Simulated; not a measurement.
# C4Cd2N4, PBE: a self-consistent calculation at fixed positions

Program: an electronic-structure code (development build), plane waves with its own PAW datasets. The cell is a known structure type with other elements put in, at an estimated volume. It was generated, and needn't be a real material.

## Input

Lengths are in Å, energies in eV and positions fractional. Keys for the starting density, mixing and convergence are left out.

```yaml
crystal:
  lattice:
    - [6.26325, 0.0, 0.0]
    - [0.0, 6.26325, 0.0]
    - [0.0, 0.0, 6.26325]
  atoms:
    - { symbol: C, position: [0.1882, 0.1882, 0.1882] }
    - { symbol: C, position: [0.1882, 0.8118, 0.8118] }
    - { symbol: C, position: [0.8118, 0.8118, 0.1882] }
    - { symbol: C, position: [0.8118, 0.1882, 0.8118] }
    - { symbol: Cd, position: [0.0, 0.0, 0.0] }
    - { symbol: Cd, position: [0.5, 0.5, 0.5] }
    - { symbol: "N", position: [0.3007, 0.3007, 0.3007] }
    - { symbol: "N", position: [0.3007, 0.6993, 0.6993] }
    - { symbol: "N", position: [0.6993, 0.6993, 0.3007] }
    - { symbol: "N", position: [0.6993, 0.3007, 0.6993] }
kpoints:
  mp_grid: { grid: [3, 3, 3], shift: [0.0, 0.0, 0.0] }
magnetization:
  spin_polarized: false
scf:
  occupations: { method: fermi_dirac }
  lower_state_search: "off"
hamiltonian:
  pseudopotentials: { kind: paw }
  xc: pbe
basis:
  ecutwfc: 420
```

## Result

- Free energy: -19043.7905 eV per cell, -1904.3790 eV per atom (its zero depends on the PAW datasets)
- Energy extrapolated to zero smearing: -19043.7905 eV per cell
- Valence electrons: 76
- k-points at the start of the run: 4
- Spin: not polarised

Electrons near each atom are the smooth valence density's integral over a sphere (radii in Å: C 1.06, Cd 1.40, N 1.02). The spheres may overlap, only waves up to 11 Å⁻¹ are summed, and the values aren't ionic charges.

| Atom | Electrons |
|---|---|
| C 1 | 4.39 |
| C 2 | 4.39 |
| C 3 | 4.39 |
| C 4 | 4.39 |
| Cd 5 | 19.43 |
| Cd 6 | 18.83 |
| N 7 | 5.19 |
| N 8 | 5.19 |
| N 9 | 5.19 |
| N 10 | 5.19 |

Long-wave Fourier components of the smooth valence density, as the integral over the cell of the density times exp(-iG·r), in electrons:

| h k l | d, Å | Re | Im |
|---|---|---|---|
| 0 0 1 | 6.263 | -0.38 | 0.00 |
| 0 1 0 | 6.263 | -0.38 | 0.00 |
| 1 0 0 | 6.263 | -0.38 | 0.00 |
| 0 1 1 | 4.429 | 35.9 | 0.00 |
| 0 1 -1 | 4.429 | 35.9 | 0.00 |
| 1 0 1 | 4.429 | 35.9 | 0.00 |
| 1 0 -1 | 4.429 | 35.9 | 0.00 |
| 1 1 0 | 4.429 | 35.9 | 0.00 |
| 1 -1 0 | 4.429 | 35.9 | 0.00 |
| 1 1 1 | 3.616 | 0.23 | 21.6 |
| 1 1 -1 | 3.616 | 0.23 | -21.6 |
| 1 -1 1 | 3.616 | 0.23 | -21.6 |
| 1 -1 -1 | 3.616 | 0.23 | 21.6 |
| 0 0 2 | 3.132 | 9.95 | 0.00 |

This state isn't known to be the ground state.
